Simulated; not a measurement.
# Ir2P, PBEsol: a self-consistent calculation at fixed positions

Program: an electronic-structure code (development build), plane waves with its own PAW datasets. The cell is a known structure type with other elements put in, at an estimated volume. It was generated, and needn't be a real material.

## Input

Lengths are in Å, energies in eV and positions fractional. Keys for the starting density, mixing and convergence are left out.

```yaml
crystal:
  lattice:
    - [0.0, 2.80527626, 2.80527626]
    - [2.80527626, 0.0, 2.80527626]
    - [2.80527626, 2.80527626, 0.0]
  atoms:
    - { symbol: Ir, position: [0.25, 0.25, 0.25] }
    - { symbol: Ir, position: [0.75, 0.75, 0.75] }
    - { symbol: P, position: [0.0, 0.0, 0.0] }
kpoints:
  mp_grid: { grid: [6, 6, 6], shift: [0.0, 0.0, 0.0] }
magnetization:
  spin_polarized: false
scf:
  occupations: { method: gaussian, width: 0.0112 }
hamiltonian:
  pseudopotentials: { kind: paw }
  xc: pbesol
basis:
  ecutwfc: 420
```

## Result

- Free energy: -24339.3345 eV per cell, -8113.1115 eV per atom (its zero depends on the PAW datasets)
- Energy extrapolated to zero smearing: -24339.3344 eV per cell
- Valence electrons: 39
- k-points at the start of the run: 16
- Spin: not polarised

Electrons near each atom are the smooth valence density's integral over a sphere (radii in Å: Ir 1.40, P 1.39). The spheres may overlap, only waves up to 11 Å⁻¹ are summed, and the values aren't ionic charges.

| Atom | Electrons |
|---|---|
| Ir 1 | 16.24 |
| Ir 2 | 16.24 |
| P 3 | 5.54 |

Long-wave Fourier components of the smooth valence density, as its integral over the cell times exp(-iG·r), in electrons:

| h k l | d, Å | Re | Im |
|---|---|---|---|
| 0 1 0 | 3.239 | 1.98 | 0.00 |
| 1 0 0 | 3.239 | 1.98 | 0.00 |
| 0 0 1 | 3.239 | 1.98 | 0.00 |
| 1 1 1 | 3.239 | 1.98 | 0.00 |
| 0 1 1 | 2.805 | -17.1 | 0.00 |
| 1 0 1 | 2.805 | -17.1 | 0.00 |
| 1 1 0 | 2.805 | -17.1 | 0.00 |
| 0 1 -1 | 1.984 | 11.5 | 0.00 |
| 1 0 -1 | 1.984 | 11.5 | 0.00 |
| 1 1 2 | 1.984 | 11.5 | 0.00 |
| 1 2 1 | 1.984 | 11.5 | 0.00 |
| 1 -1 0 | 1.984 | 11.5 | 0.00 |
| 2 1 1 | 1.984 | 11.5 | 0.00 |
| 0 2 1 | 1.692 | -0.17 | 0.00 |

This state isn't known to be the ground state.
